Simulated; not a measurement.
# ErZn5, a composed functional: a self-consistent calculation at fixed positions

Program: an electronic-structure code (development build), plane waves with its own PAW datasets. The cell is a slab in vacuum. It was generated, and needn't be a real material.

## Input

Lengths are in Å, energies in eV and positions fractional. Keys for the starting density, mixing and convergence are left out.

```yaml
crystal:
  lattice:
    - [4.193932, 0.0, 0.0]
    - [-0.017732, -5.403552, 0.0]
    - [0.0, 0.0, 20.21448323]
  atoms:
    - { symbol: Er, position: [0.025198, 0.092094, 0.42214903] }
    - { symbol: Zn, position: [0.07476, 0.588973, 0.50528151] }
    - { symbol: Zn, position: [0.994582, 0.122808, 0.57950941] }
    - { symbol: Zn, position: [0.489059, 0.823783, 0.54185517] }
    - { symbol: Zn, position: [0.490618, 0.395476, 0.53696366] }
    - { symbol: Zn, position: [0.529156, 0.592597, 0.42049059] }
kpoints:
  mp_grid: { grid: [4, 4, 1], shift: [0.5, 0.0, 0.0] }
magnetization:
  spin_polarized: false
scf:
  occupations: { method: fermi_dirac }
  lower_state_search: "off"
hamiltonian:
  pseudopotentials: { kind: paw }
  xc: { exchange: pbe, correlation: lyp }
efield:
  axis: 3
  dipole_correction: true
basis:
  ecutwfc: 420
```

## Result

- Free energy: -28671.5365 eV per cell, -4778.5894 eV per atom (its zero depends on the PAW datasets)
- Energy extrapolated to zero smearing: -28671.2202 eV per cell
- Valence electrons: 82
- k-points at the start of the run: 8
- Spin: not polarised

Electrons near each atom are the smooth valence density's integral over a sphere (radii in Å: Er 1.40, Zn 1.40). The spheres may overlap, only waves up to 11 Å⁻¹ are summed, and the values aren't ionic charges.

| Atom | Electrons |
|---|---|
| Er 1 | 19.90 |
| Zn 2 | 11.61 |
| Zn 3 | 11.05 |
| Zn 4 | 11.35 |
| Zn 5 | 11.56 |
| Zn 6 | 11.16 |

Long-wave Fourier components of the smooth valence density, as its integral over the cell times exp(-iG·r), in electrons:

| h k l | d, Å | Re | Im |
|---|---|---|---|
| 0 0 1 | 20.215 | -74.9 | -3.96 |
| 0 0 2 | 10.107 | 56.0 | 5.63 |
| 0 0 3 | 6.738 | -30.9 | -3.75 |
| 0 1 0 | 5.404 | 1.70 | -3.11 |
| 0 1 1 | 5.220 | 0.26 | 1.46 |
| 0 1 -1 | 5.220 | -0.50 | 2.33 |
| 0 0 4 | 5.054 | 6.23 | -1.50 |
| 0 1 2 | 4.765 | -4.50 | 2.40 |
| 0 1 -2 | 4.765 | -3.68 | 0.32 |
| 0 1 3 | 4.215 | 9.55 | -7.48 |
| 0 1 -3 | 4.215 | 9.73 | -3.71 |
| 1 0 0 | 4.194 | 6.22 | -6.29 |
| 1 0 1 | 4.106 | -4.91 | 3.07 |
| 1 0 -1 | 4.106 | -4.72 | 9.24 |

This state isn't known to be the ground state.
